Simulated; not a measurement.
# Th2S2O2, PBE: a self-consistent calculation at fixed positions

Program: an electronic-structure code (development build), plane waves with its own PAW datasets. The cell matches entry 4329799 of the Crystallography Open Database, at 0.994 times its volume per atom.

## Input

Lengths are in Å, energies in eV and positions fractional. Keys for the starting density, mixing and convergence are left out.

```yaml
crystal:
  lattice:
    - [3.950135, 0.0, 0.0]
    - [0.0, 3.950135, 0.0]
    - [0.0, 0.0, 6.733394]
  atoms:
    - { symbol: Th, position: [0.25, 0.25, 0.20075] }
    - { symbol: Th, position: [0.75, 0.75, 0.79925] }
    - { symbol: S, position: [0.25, 0.25, 0.6383] }
    - { symbol: S, position: [0.75, 0.75, 0.3617] }
    - { symbol: O, position: [0.75, 0.25, 0.0] }
    - { symbol: O, position: [0.25, 0.75, 0.0] }
kpoints:
  mp_grid: { grid: [5, 5, 3], shift: [0.0, 0.0, 0.5] }
magnetization:
  spin_polarized: false
scf:
  occupations: { method: fermi_dirac, width: 0.0797 }
  lower_state_search: "off"
hamiltonian:
  pseudopotentials: { kind: paw }
  xc: pbe
basis:
  ecutwfc: 420
```

## Result

- Free energy: -29419.5472 eV per cell, -4903.2579 eV per atom (its zero depends on the PAW datasets)
- Energy extrapolated to zero smearing: -29419.5471 eV per cell
- Valence electrons: 48
- k-points at the start of the run: 12
- Spin: not polarised

Electrons near each atom are the smooth valence density's integral over a sphere (radii in Å: Th 1.40, S 1.32, O 0.95). The spheres may overlap, only waves up to 11 Å⁻¹ are summed, and the values aren't ionic charges.

| Atom | Electrons |
|---|---|
| Th 1 | 8.56 |
| Th 2 | 8.56 |
| S 3 | 5.44 |
| S 4 | 5.44 |
| O 5 | 5.75 |
| O 6 | 5.75 |

Long-wave Fourier components of the smooth valence density, as its integral over the cell times exp(-iG·r), in electrons:

| h k l | d, Å | Re | Im |
|---|---|---|---|
| 0 0 1 | 6.733 | 10.4 | 0.00 |
| 0 1 1 | 3.407 | -4.20 | 0.00 |
| 0 1 -1 | 3.407 | 4.20 | 0.00 |
| 1 0 1 | 3.407 | -4.20 | 0.00 |
| 1 0 -1 | 3.407 | 4.20 | 0.00 |
| 0 0 2 | 3.367 | 0.85 | 0.00 |
| 1 1 0 | 2.793 | -2.72 | 0.00 |
| 1 -1 0 | 2.793 | 2.72 | 0.00 |
| 1 1 1 | 2.580 | 9.00 | 0.00 |
| 1 1 -1 | 2.580 | 9.00 | 0.00 |
| 1 -1 1 | 2.580 | -9.00 | 0.00 |
| 1 -1 -1 | 2.580 | -9.00 | 0.00 |
| 0 1 2 | 2.562 | -6.93 | 0.00 |
| 0 1 -2 | 2.562 | 6.93 | 0.00 |

This state isn't known to be the ground state.
